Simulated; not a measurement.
# PClHf2, r2SCAN: a self-consistent calculation at fixed positions

Program: an electronic-structure code (development build), plane waves with its own PAW datasets. The cell is a known structure type with other elements put in, at an estimated volume. It was generated, and needn't be a real material.

## Input

Lengths are in Å, energies in eV and positions fractional. Keys for the starting density, mixing and convergence are left out.

```yaml
crystal:
  lattice:
    - [2.05688, 3.562618, 0.0]
    - [-2.05688, 3.562618, 0.0]
    - [-2.05688, 1.187536, 6.724501]
  atoms:
    - { symbol: P, position: [0.5, 0.0, 0.5] }
    - { symbol: Cl, position: [0.0, 0.0, 0.0] }
    - { symbol: Hf, position: [0.245, 0.51, 0.735] }
    - { symbol: Hf, position: [0.755, 0.49, 0.265] }
kpoints:
  mp_grid: { grid: [5, 5, 3], shift: [0.0, 0.0, 0.0] }
magnetization:
  spin_polarized: false
scf:
  occupations: { method: fermi_dirac }
  lower_state_search: "off"
hamiltonian:
  pseudopotentials: { kind: paw }
  xc: r2scan
basis:
  ecutwfc: 500
```

## Result

- Free energy: -33309.6793 eV per cell, -8327.4198 eV per atom (its zero depends on the PAW datasets)
- Energy extrapolated to zero smearing: -33309.6184 eV per cell
- Valence electrons: 64
- k-points at the start of the run: 24
- Spin: not polarised

Electrons near each atom are the smooth valence density's integral over a sphere (radii in Å: P 1.39, Cl 1.28, Hf 1.40). The spheres may overlap, only waves up to 11 Å⁻¹ are summed, and the values aren't ionic charges.

| Atom | Electrons |
|---|---|
| P 1 | 4.50 |
| Cl 2 | 6.23 |
| Hf 3 | 23.63 |
| Hf 4 | 23.63 |

Long-wave Fourier components of the smooth valence density, as its integral over the cell times exp(-iG·r), in electrons:

| h k l | d, Å | Re | Im |
|---|---|---|---|
| 0 0 1 | 6.724 | -2.64 | 0.00 |
| 1 0 0 | 3.508 | 2.92 | 0.00 |
| 1 1 0 | 3.508 | 2.92 | 0.00 |
| 0 1 1 | 3.508 | 2.92 | 0.00 |
| 0 0 2 | 3.362 | -30.2 | 0.00 |
| 1 0 -1 | 3.359 | -30.7 | 0.00 |
| 1 1 1 | 3.359 | -30.7 | 0.00 |
| 0 1 0 | 3.359 | -30.7 | 0.00 |
| 1 0 1 | 2.910 | 38.5 | 0.00 |
| 1 1 -1 | 2.910 | 38.5 | 0.00 |
| 0 1 2 | 2.910 | 38.5 | 0.00 |
| 1 0 -2 | 2.671 | 6.71 | 0.00 |
| 1 1 2 | 2.671 | 6.71 | 0.00 |
| 0 1 -1 | 2.671 | 6.70 | 0.00 |

This state isn't known to be the ground state.
